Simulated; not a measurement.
# Zn2In4O8, r2SCAN: a self-consistent calculation at fixed positions

Program: an electronic-structure code (development build), plane waves with its own PAW datasets. The cell is a known structure type with other elements put in, at an estimated volume. It was generated, and needn't be a real material.

## Input

Lengths are in Å, energies in eV and positions fractional. Keys for the starting density, mixing and convergence are left out.

```yaml
crystal:
  lattice:
    - [0.0, 4.457027, 4.457027]
    - [4.457027, 0.0, 4.457027]
    - [4.457027, 4.457027, 0.0]
  atoms:
    - { symbol: Zn, position: [0.0, 0.0, 0.0] }
    - { symbol: Zn, position: [0.25, 0.25, 0.25] }
    - { symbol: In, position: [0.625, 0.625, 0.625] }
    - { symbol: In, position: [0.125, 0.625, 0.625] }
    - { symbol: In, position: [0.625, 0.625, 0.125] }
    - { symbol: In, position: [0.625, 0.125, 0.625] }
    - { symbol: O, position: [0.3873, 0.3873, 0.3873] }
    - { symbol: O, position: [0.4119, 0.8627, 0.8627] }
    - { symbol: O, position: [0.3873, 0.3873, 0.8381] }
    - { symbol: O, position: [0.8627, 0.4119, 0.8627] }
    - { symbol: O, position: [0.8381, 0.3873, 0.3873] }
    - { symbol: O, position: [0.8627, 0.8627, 0.8627] }
    - { symbol: O, position: [0.3873, 0.8381, 0.3873] }
    - { symbol: O, position: [0.8627, 0.8627, 0.4119] }
kpoints:
  mp_grid: { grid: [4, 4, 4], shift: [0.0, 0.0, 0.0] }
magnetization:
  spin_polarized: false
scf:
  occupations: { method: fermi_dirac }
  lower_state_search: "off"
hamiltonian:
  pseudopotentials: { kind: paw }
  xc: r2scan
total_charge: -1
basis:
  ecutwfc: 500
```

## Result

- Free energy: -33638.7736 eV per cell, -2402.7695 eV per atom (its zero depends on the PAW datasets)
- Energy extrapolated to zero smearing: -33638.7495 eV per cell
- Valence electrons: 125
- k-points at the start of the run: 8
- Spin: not polarised

Electrons near each atom are the smooth valence density's integral over a sphere (radii in Å: Zn 1.40, In 1.40, O 0.95). The spheres may overlap, only waves up to 11 Å⁻¹ are summed, and the values aren't ionic charges.

| Atom | Electrons |
|---|---|
| Zn 1 | 11.19 |
| Zn 2 | 11.19 |
| In 3 | 11.92 |
| In 4 | 11.92 |
| In 5 | 11.92 |
| In 6 | 11.92 |
| O 7 | 5.79 |
| O 8 | 5.79 |
| O 9 | 5.79 |
| O 10 | 5.79 |
| O 11 | 5.79 |
| O 12 | 5.79 |
| O 13 | 5.79 |
| O 14 | 5.79 |

Long-wave Fourier components of the smooth valence density, as its integral over the cell times exp(-iG·r), in electrons:

| h k l | d, Å | Re | Im |
|---|---|---|---|
| 0 0 1 | 5.146 | -7.95 | 7.95 |
| 0 1 0 | 5.146 | -7.95 | 7.95 |
| 1 0 0 | 5.146 | -7.95 | 7.95 |
| 1 1 1 | 5.146 | -7.95 | -7.95 |
| 0 1 -1 | 3.152 | 18.1 | 0.00 |
| 1 0 -1 | 3.152 | 18.1 | 0.00 |
| 1 1 2 | 3.152 | 18.1 | 0.00 |
| 1 -1 0 | 3.152 | 18.1 | 0.00 |
| 1 2 1 | 3.152 | 18.1 | 0.00 |
| 2 1 1 | 3.152 | 18.1 | 0.00 |
| 0 1 2 | 2.688 | 16.7 | 16.7 |
| 0 2 1 | 2.688 | 16.7 | 16.7 |
| 1 0 2 | 2.688 | 16.7 | 16.7 |
| 1 1 -1 | 2.688 | 16.7 | -16.7 |

This state isn't known to be the ground state.
